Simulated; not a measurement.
# Nb2Br10, PBE: a self-consistent calculation at fixed positions

Program: an electronic-structure code (development build), plane waves with its own PAW datasets. The cell matches entry 8102968 of the Crystallography Open Database, at 0.995 times its volume per atom.

## Input

Lengths are in Å, energies in eV and positions fractional. Keys for the starting density, mixing and convergence are left out.

```yaml
crystal:
  lattice:
    - [6.449853, 0.0, 0.0]
    - [-3.09443, 6.29982, 0.0]
    - [-0.148615, -3.515229, 8.897201]
  atoms:
    - { symbol: Nb, position: [0.89344, 0.77745, 0.27635] }
    - { symbol: Nb, position: [0.10656, 0.22255, 0.72365] }
    - { symbol: Br, position: [0.2479, 0.18731, 0.45515] }
    - { symbol: Br, position: [0.7521, 0.81269, 0.54485] }
    - { symbol: Br, position: [0.12329, 0.61827, 0.35255] }
    - { symbol: Br, position: [0.87671, 0.38173, 0.64745] }
    - { symbol: Br, position: [0.69257, 0.99432, 0.25183] }
    - { symbol: Br, position: [0.30743, 0.00568, 0.74817] }
    - { symbol: Br, position: [0.54584, 0.41557, 0.16637] }
    - { symbol: Br, position: [0.45416, 0.58443, 0.83363] }
    - { symbol: Br, position: [0.07785, 0.81505, 0.06369] }
    - { symbol: Br, position: [0.92215, 0.18495, 0.93631] }
kpoints:
  mp_grid: { grid: [3, 3, 2], shift: [0.0, 0.0, 0.0] }
magnetization:
  spin_polarized: false
scf:
  occupations: { method: fermi_dirac }
  lower_state_search: "off"
hamiltonian:
  pseudopotentials: { kind: paw }
  xc: pbe
basis:
  ecutwfc: 420
```

## Result

- Free energy: -36946.6451 eV per cell, -3078.8871 eV per atom (its zero depends on the PAW datasets)
- Energy extrapolated to zero smearing: -36946.6446 eV per cell
- Valence electrons: 96
- k-points at the start of the run: 10
- Spin: not polarised

Electrons near each atom are the smooth valence density's integral over a sphere (radii in Å: Nb 1.40, Br 1.40). The spheres may overlap, only waves up to 11 Å⁻¹ are summed, and the values aren't ionic charges.

| Atom | Electrons |
|---|---|
| Nb 1 | 11.35 |
| Nb 2 | 11.35 |
| Br 3 | 6.11 |
| Br 4 | 6.11 |
| Br 5 | 6.10 |
| Br 6 | 6.10 |
| Br 7 | 6.10 |
| Br 8 | 6.10 |
| Br 9 | 6.10 |
| Br 10 | 6.10 |
| Br 11 | 6.10 |
| Br 12 | 6.10 |

Long-wave Fourier components of the smooth valence density, as its integral over the cell times exp(-iG·r), in electrons:

| h k l | d, Å | Re | Im |
|---|---|---|---|
| 0 0 1 | 8.897 | -5.85 | 0.00 |
| 0 1 -1 | 6.012 | -24.0 | 0.00 |
| 0 1 0 | 5.859 | 5.61 | 0.00 |
| 1 0 0 | 5.688 | 19.6 | 0.00 |
| 1 -1 0 | 5.611 | 17.6 | 0.00 |
| 1 0 -1 | 5.256 | -17.7 | 0.00 |
| 1 -1 1 | 5.154 | -17.1 | 0.00 |
| 0 0 2 | 4.449 | -19.6 | 0.00 |
| 1 0 1 | 4.433 | 9.42 | 0.00 |
| 1 -1 -1 | 4.422 | 11.0 | 0.00 |
| 0 1 -2 | 4.408 | 4.37 | 0.00 |
| 0 1 1 | 4.231 | 18.9 | 0.00 |
| 1 0 -2 | 3.871 | -7.77 | 0.00 |
| 1 -1 2 | 3.813 | -9.74 | 0.00 |

This state isn't known to be the ground state.
